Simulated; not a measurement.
# Ag2, PBE: a self-consistent calculation at fixed positions

Program: an electronic-structure code (development build), plane waves with its own PAW datasets. The cell is a known structure type with other elements put in, at an estimated volume. It was generated, and needn't be a real material.

## Input

Lengths are in Å, energies in eV and positions fractional. Keys for the starting density, mixing and convergence are left out.

```yaml
crystal:
  lattice:
    - [2.822344, 0.0, 0.0]
    - [1.411167, 2.444224, 0.0]
    - [0.0, 0.0, 5.322468]
  atoms:
    - { symbol: Ag, position: [0.66666, 0.66667, 0.25] }
    - { symbol: Ag, position: [0.33333, 0.33333, 0.75] }
kpoints:
  mp_grid: { grid: [7, 7, 4], shift: [0.0, 0.0, 0.5] }
magnetization:
  spin_polarized: false
scf:
  occupations: { method: gaussian, width: 0.011 }
  lower_state_search: "off"
hamiltonian:
  pseudopotentials: { kind: paw }
  xc: pbe
basis:
  ecutwfc: 420
```

## Result

- Free energy: -15181.0237 eV per cell, -7590.5119 eV per atom (its zero depends on the PAW datasets)
- Energy extrapolated to zero smearing: -15181.0235 eV per cell
- Valence electrons: 38
- k-points at the start of the run: 16
- Spin: not polarised

Electrons near each atom are the smooth valence density's integral over a sphere (radii in Å: Ag 1.40). The spheres may overlap, only waves up to 11 Å⁻¹ are summed, and the values aren't ionic charges.

| Atom | Electrons |
|---|---|
| Ag 1 | 18.05 |
| Ag 2 | 18.05 |

Long-wave Fourier components of the smooth valence density, as its integral over the cell times exp(-iG·r), in electrons:

| h k l | d, Å | Re | Im |
|---|---|---|---|
| 0 0 2 | 2.661 | -22.9 | 0.00 |
| 1 0 0 | 2.444 | -10.6 | 0.00 |
| 1 1 0 | 2.444 | -10.6 | 0.00 |
| 0 1 0 | 2.444 | -10.6 | 0.00 |
| 1 1 1 | 2.221 | -16.5 | 0.00 |
| 1 1 -1 | 2.221 | 16.5 | 0.00 |
| 1 0 1 | 2.221 | 16.5 | 0.00 |
| 1 0 -1 | 2.221 | -16.5 | 0.00 |
| 0 1 1 | 2.221 | 16.5 | 0.00 |
| 0 1 -1 | 2.221 | -16.5 | 0.00 |
| 1 0 2 | 1.800 | 7.17 | 0.00 |
| 1 0 -2 | 1.800 | 7.17 | 0.00 |
| 1 1 2 | 1.800 | 7.17 | 0.00 |
| 1 1 -2 | 1.800 | 7.17 | 0.00 |

This state isn't known to be the ground state.
